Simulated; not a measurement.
# N2SbTh2, PBE: a self-consistent calculation at fixed positions

Program: an electronic-structure code (development build), plane waves with its own PAW datasets. The cell matches entry 2106251 of the Crystallography Open Database, at 1.040 times its volume per atom.

## Input

Lengths are in Å, energies in eV and positions fractional. Keys for the starting density, mixing and convergence are left out.

```yaml
crystal:
  lattice:
    - [0.0, 4.101697, 0.0]
    - [4.101697, 0.0, 0.0]
    - [2.050849, 2.050849, -6.873306]
  atoms:
    - { symbol: "N", position: [0.25, 0.75, 0.5] }
    - { symbol: "N", position: [0.75, 0.25, 0.5] }
    - { symbol: Sb, position: [0.0, 0.0, 0.0] }
    - { symbol: Th, position: [0.344, 0.344, 0.312] }
    - { symbol: Th, position: [0.656, 0.656, 0.688] }
kpoints:
  mp_grid: { grid: [5, 5, 3], shift: [0.5, 0.5, 0.0] }
magnetization:
  spin_polarized: false
scf:
  occupations: { method: fermi_dirac }
  lower_state_search: "off"
hamiltonian:
  pseudopotentials: { kind: paw }
  xc: pbe
basis:
  ecutwfc: 420
```

## Result

- Free energy: -33726.8377 eV per cell, -6745.3675 eV per atom (its zero depends on the PAW datasets)
- Energy extrapolated to zero smearing: -33726.7768 eV per cell
- Valence electrons: 49
- k-points at the start of the run: 24
- Spin: not polarised

Electrons near each atom are the smooth valence density's integral over a sphere (radii in Å: N 1.02, Sb 1.40, Th 1.40). The spheres may overlap, only waves up to 11 Å⁻¹ are summed, and the values aren't ionic charges.

| Atom | Electrons |
|---|---|
| N 1 | 4.86 |
| N 2 | 4.86 |
| Sb 3 | 13.09 |
| Th 4 | 8.58 |
| Th 5 | 8.58 |

Long-wave Fourier components of the smooth valence density, as its integral over the cell times exp(-iG·r), in electrons:

| h k l | d, Å | Re | Im |
|---|---|---|---|
| 0 0 1 | 6.873 | -3.38 | 0.00 |
| 0 1 1 | 3.930 | 4.26 | 0.00 |
| 1 0 1 | 3.930 | 4.26 | 0.00 |
| 0 1 0 | 3.930 | 4.26 | 0.00 |
| 1 0 0 | 3.930 | 4.26 | 0.00 |
| 0 0 2 | 3.437 | 10.7 | 0.00 |
| 0 1 2 | 3.056 | 16.9 | 0.00 |
| 0 1 -1 | 3.056 | 16.9 | 0.00 |
| 1 0 2 | 3.056 | 16.9 | 0.00 |
| 1 0 -1 | 3.056 | 16.9 | 0.00 |
| 1 1 1 | 2.900 | 8.97 | 0.00 |
| 1 -1 0 | 2.900 | 8.97 | 0.00 |
| 1 1 0 | 2.672 | 12.0 | 0.00 |
| 1 1 2 | 2.672 | 12.0 | 0.00 |

This state isn't known to be the ground state.
